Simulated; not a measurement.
# IAuCa3, B3LYP: a self-consistent calculation at fixed positions

Program: an electronic-structure code (development build), plane waves with its own PAW datasets. The cell is a known structure type with other elements put in, then strained and with its atoms displaced. It was generated, and needn't be a real material.

## Input

Lengths are in Å, energies in eV and positions fractional. Keys for the starting density, mixing and convergence are left out.

```yaml
crystal:
  lattice:
    - [5.362278, 0.079117, 0.014076]
    - [0.079117, 5.397152, -0.017203]
    - [0.014076, -0.017203, 5.300834]
  atoms:
    - { symbol: I, position: [0.487947, 0.547144, 0.504758] }
    - { symbol: Au, position: [0.999745, 0.014509, 0.004142] }
    - { symbol: Ca, position: [0.963173, 0.521651, 0.535114] }
    - { symbol: Ca, position: [0.487135, 0.022255, 0.457352] }
    - { symbol: Ca, position: [0.499693, 0.509372, 0.014355] }
kpoints:
  mp_grid: { grid: [2, 2, 2], shift: [0, 0, 0] }
magnetization:
  spin_polarized: false
scf:
  occupations: { method: fermi_dirac }
hamiltonian:
  pseudopotentials: { kind: paw }
  xc: b3lyp
basis:
  ecutwfc: 420
```

## Result

The hybrid ran on the mesh above. Its free energy and density were then corrected to a 4×4×4 mesh, by adding the change that a BLYP run showed between the two meshes.

- Free energy: -26159.4587 eV per cell, -5231.8917 eV per atom (its zero depends on the PAW datasets)
- Valence electrons: 66
- k-points at the start of the run: 8
- Spin: not polarised

Electrons near each atom are the smooth valence density's integral over a sphere (radii in Å: I 1.40, Au 1.40, Ca 1.40). The spheres may overlap, only waves up to 11 Å⁻¹ are summed, and the values aren't ionic charges.

| Atom | Electrons |
|---|---|
| I 1 | 15.59 |
| Au 2 | 17.64 |
| Ca 3 | 8.57 |
| Ca 4 | 8.55 |
| Ca 5 | 8.62 |

Long-wave Fourier components of the smooth valence density, as its integral over the cell times exp(-iG·r), in electrons:

| h k l | d, Å | Re | Im |
|---|---|---|---|
| 0 1 0 | 5.395 | -5.06 | 3.07 |
| 1 0 0 | 5.361 | -5.66 | 0.14 |
| 0 0 1 | 5.301 | -5.03 | -1.10 |
| 1 1 0 | 3.860 | 19.2 | -4.57 |
| 0 1 -1 | 3.794 | 19.5 | -1.16 |
| 1 0 1 | 3.779 | 18.9 | 2.91 |
| 0 1 1 | 3.769 | 18.2 | -7.57 |
| 1 0 -1 | 3.759 | 19.8 | -3.06 |
| 1 -1 0 | 3.748 | 19.1 | 2.26 |
| 1 1 -1 | 3.122 | 18.4 | 1.39 |
| 1 1 1 | 3.119 | 18.8 | 0.88 |
| 1 -1 1 | 3.072 | 18.4 | 0.63 |
| 1 -1 -1 | 3.048 | 18.2 | 1.11 |
| 0 2 0 | 2.698 | 33.0 | -10.5 |

This state isn't known to be the ground state.
